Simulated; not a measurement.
# CaSe, r2SCAN: a self-consistent calculation at fixed positions

Program: an electronic-structure code (development build), plane waves with its own PAW datasets. The cell is a known structure type with other elements put in, at an estimated volume. It was generated, and needn't be a real material.

## Input

Lengths are in Å, energies in eV and positions fractional. Keys for the starting density, mixing and convergence are left out.

```yaml
crystal:
  lattice:
    - [0.0, 2.909034, 2.909034]
    - [2.909034, 0.0, 2.909034]
    - [2.909034, 2.909034, 0.0]
  atoms:
    - { symbol: Ca, position: [0.0, 0.0, 0.0] }
    - { symbol: Se, position: [0.5, 0.5, 0.5] }
kpoints:
  mp_grid: { grid: [5, 5, 5], shift: [0.0, 0.0, 0.0] }
magnetization:
  spin_polarized: false
scf:
  occupations: { method: fermi_dirac }
  lower_state_search: "off"
hamiltonian:
  pseudopotentials: { kind: paw }
  xc: r2scan
basis:
  ecutwfc: 500
```

## Result

- Free energy: -7304.4146 eV per cell, -3652.2073 eV per atom (its zero depends on the PAW datasets)
- Energy extrapolated to zero smearing: -7304.4146 eV per cell
- Valence electrons: 26
- k-points at the start of the run: 10
- Spin: not polarised

Electrons near each atom are the smooth valence density's integral over a sphere (radii in Å: Ca 1.40, Se 1.40). The spheres may overlap, only waves up to 11 Å⁻¹ are summed, and the values aren't ionic charges.

| Atom | Electrons |
|---|---|
| Ca 1 | 8.42 |
| Se 2 | 15.19 |

Long-wave Fourier components of the smooth valence density, as its integral over the cell times exp(-iG·r), in electrons:

| h k l | d, Å | Re | Im |
|---|---|---|---|
| 0 0 1 | 3.359 | -5.67 | 0.00 |
| 0 1 0 | 3.359 | -5.67 | 0.00 |
| 1 0 0 | 3.359 | -5.67 | 0.00 |
| 1 1 1 | 3.359 | -5.67 | 0.00 |
| 0 1 1 | 2.909 | 16.2 | 0.00 |
| 1 0 1 | 2.909 | 16.2 | 0.00 |
| 1 1 0 | 2.909 | 16.2 | 0.00 |
| 1 2 1 | 2.057 | 11.7 | 0.00 |
| 2 1 1 | 2.057 | 11.7 | 0.00 |
| 0 1 -1 | 2.057 | 11.7 | 0.00 |
| 1 0 -1 | 2.057 | 11.7 | 0.00 |
| 1 1 2 | 2.057 | 11.7 | 0.00 |
| 1 -1 0 | 2.057 | 11.7 | 0.00 |
| 1 1 -1 | 1.754 | -3.81 | 0.00 |

This state isn't known to be the ground state.
